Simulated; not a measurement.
# Mn2Fe4O8, PBE +U: a self-consistent calculation at fixed positions

Program: an electronic-structure code (development build), plane waves with its own PAW datasets. The cell is strained, with displaced atoms. It was generated, and needn't be a real material.

## Input

Lengths are in Å, energies in eV and positions fractional. Keys for the starting density, mixing and convergence are left out.

```yaml
crystal:
  lattice:
    - [0.045625, 4.381988, 4.202021]
    - [4.253152, 0.050332, 4.197314]
    - [4.283654, 4.407783, 0.01983]
  atoms:
    - { symbol: Mn, position: [0.992525, 0.995535, 0.015926], spin: -4.5 }
    - { symbol: Mn, position: [0.280733, 0.232774, 0.254746], spin: -4.5 }
    - { symbol: Fe, position: [0.60612, 0.633423, 0.628355], spin: 4.0 }
    - { symbol: Fe, position: [0.120914, 0.633281, 0.622166], spin: 4.0 }
    - { symbol: Fe, position: [0.611217, 0.619126, 0.133315], spin: 4.0 }
    - { symbol: Fe, position: [0.62322, 0.123081, 0.622307], spin: 4.0 }
    - { symbol: O, position: [0.379346, 0.372689, 0.374575] }
    - { symbol: O, position: [0.3844, 0.869678, 0.846412] }
    - { symbol: O, position: [0.372216, 0.36845, 0.872489] }
    - { symbol: O, position: [0.898544, 0.332039, 0.891168] }
    - { symbol: O, position: [0.897503, 0.375746, 0.354957] }
    - { symbol: O, position: [0.885585, 0.885439, 0.87756] }
    - { symbol: O, position: [0.378827, 0.85885, 0.386951] }
    - { symbol: O, position: [0.865778, 0.884909, 0.359427] }
kpoints:
  mp_grid: { grid: [4, 4, 4], shift: [0.5, 0.5, 0.0] }
magnetization:
  spin_polarized: true
scf:
  occupations: { method: fermi_dirac, width: 0.0142 }
hamiltonian:
  pseudopotentials: { kind: paw }
  xc: pbe
  hubbard:
    projectors: atomic
    sites:
      - { species: Fe, l: d, u_eff: 4.58 }
      - { species: Mn, l: d, u_eff: 6.78 }
      - { species: O, l: p, u_eff: 6.96 }
basis:
  ecutwfc: 420
```

## Result

- Free energy: -30226.8214 eV per cell, -2159.0587 eV per atom (its zero depends on the PAW datasets)
- Energy extrapolated to zero smearing: -30226.8214 eV per cell
- Valence electrons: 142
- k-points at the start of the run: 32
- Spin: collinear
- Total spin moment of the cell: about 10.0 μB

Electrons near each atom are the smooth valence density's integral over a sphere (radii in Å: Mn 1.40, Fe 1.40, O 0.95). The spheres may overlap, only waves up to 11 Å⁻¹ are summed, and the values aren't ionic charges. The spin moments are the program's own, from other spheres that don't overlap.

| Atom | Electrons | Spin moment, μB |
|---|---|---|
| Mn 1 | 16.42 | -2.97 |
| Mn 2 | 15.42 | -3.58 |
| Fe 3 | 15.29 | 3.88 |
| Fe 4 | 15.26 | 3.56 |
| Fe 5 | 15.07 | 3.89 |
| Fe 6 | 15.12 | 3.98 |
| O 7 | 5.87 | 0.19 |
| O 8 | 5.83 | 0.19 |
| O 9 | 5.79 | 0.21 |
| O 10 | 5.86 | 0.17 |
| O 11 | 5.73 | 0.26 |
| O 12 | 5.80 | 0.15 |
| O 13 | 5.86 | 0.21 |
| O 14 | 5.88 | 0.15 |

Long-wave Fourier components of the smooth valence density, as the integral over the cell of the density times exp(-iG·r), in electrons:

| h k l | d, Å | Re | Im |
|---|---|---|---|
| 1 1 1 | 4.970 | -3.39 | -6.07 |
| 0 0 1 | 4.939 | -7.47 | 4.40 |
| 1 0 0 | 4.901 | -9.88 | 4.44 |
| 0 1 0 | 4.894 | -3.19 | 6.54 |
| 1 0 1 | 4.369 | 4.88 | 2.13 |
| 0 1 1 | 4.245 | -1.55 | -2.00 |
| 1 1 0 | 4.190 | 3.02 | 2.24 |
| 1 1 2 | 3.072 | 20.4 | -1.71 |
| 2 1 1 | 3.033 | 19.9 | -0.68 |
| 1 -1 0 | 3.018 | 20.2 | 2.53 |
| 0 1 -1 | 3.015 | 20.8 | -2.73 |
| 1 2 1 | 2.987 | 20.7 | 0.55 |
| 1 0 -1 | 2.977 | 20.2 | 1.81 |
| 2 1 2 | 2.635 | 23.6 | -23.6 |

This state isn't known to be the ground state.
